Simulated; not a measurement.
# Cs2Ir2Br6, r2SCAN: a self-consistent calculation at fixed positions

Program: an electronic-structure code (development build), plane waves with its own PAW datasets. The cell is a known structure type with other elements put in, at an estimated volume. It was generated, and needn't be a real material.

## Input

Lengths are in Å, energies in eV and positions fractional. Keys for the starting density, mixing and convergence are left out.

```yaml
crystal:
  lattice:
    - [7.598567, 0.0, 0.0]
    - [-3.799283, 6.580554, 0.0]
    - [0.0, 0.0, 6.341989]
  atoms:
    - { symbol: Cs, position: [0.3333, 0.6667, 0.75] }
    - { symbol: Cs, position: [0.6666, 0.3333, 0.25] }
    - { symbol: Ir, position: [0.0, 0.0, 0.0] }
    - { symbol: Ir, position: [0.0, 0.0, 0.5] }
    - { symbol: Br, position: [0.15752, 0.31504, 0.25] }
    - { symbol: Br, position: [0.84248, 0.15752, 0.75] }
    - { symbol: Br, position: [0.68496, 0.84248, 0.25] }
    - { symbol: Br, position: [0.84248, 0.68496, 0.75] }
    - { symbol: Br, position: [0.15752, 0.84248, 0.25] }
    - { symbol: Br, position: [0.31504, 0.15752, 0.75] }
kpoints:
  mp_grid: { grid: [3, 3, 3], shift: [0.0, 0.0, 0.0] }
magnetization:
  spin_polarized: false
scf:
  occupations: { method: cold, width: 0.1304 }
  lower_state_search: "off"
hamiltonian:
  pseudopotentials: { kind: paw }
  xc: r2scan
basis:
  ecutwfc: 500
```

## Result

- Free energy: -52033.6189 eV per cell, -5203.3619 eV per atom (its zero depends on the PAW datasets)
- Energy extrapolated to zero smearing: -52033.6077 eV per cell
- Valence electrons: 94
- k-points at the start of the run: 8
- Spin: not polarised

Electrons near each atom are the smooth valence density's integral over a sphere (radii in Å: Cs 1.40, Ir 1.40, Br 1.40). The spheres may overlap, only waves up to 11 Å⁻¹ are summed, and the values aren't ionic charges.

| Atom | Electrons |
|---|---|
| Cs 1 | 6.67 |
| Cs 2 | 6.67 |
| Ir 3 | 15.81 |
| Ir 4 | 15.81 |
| Br 5 | 6.14 |
| Br 6 | 6.14 |
| Br 7 | 6.14 |
| Br 8 | 6.14 |
| Br 9 | 6.14 |
| Br 10 | 6.14 |

Long-wave Fourier components of the smooth valence density, as its integral over the cell times exp(-iG·r), in electrons:

| h k l | d, Å | Re | Im |
|---|---|---|---|
| 0 1 0 | 6.581 | 31.4 | 0.00 |
| 1 0 0 | 6.581 | 31.4 | 0.00 |
| 1 -1 0 | 6.581 | 31.4 | 0.00 |
| 0 1 1 | 4.566 | -2.01 | 0.00 |
| 0 1 -1 | 4.566 | 2.01 | 0.00 |
| 1 0 1 | 4.566 | 2.01 | 0.00 |
| 1 0 -1 | 4.566 | -2.01 | 0.00 |
| 1 -1 1 | 4.566 | -2.01 | 0.00 |
| 1 -1 -1 | 4.566 | 2.01 | 0.00 |
| 1 1 0 | 3.799 | 24.7 | 0.00 |
| 1 -2 0 | 3.799 | 24.7 | 0.00 |
| 2 -1 0 | 3.799 | 24.7 | 0.01 |
| 0 2 0 | 3.290 | 8.22 | 0.00 |
| 2 0 0 | 3.290 | 8.23 | 0.00 |

This state isn't known to be the ground state.
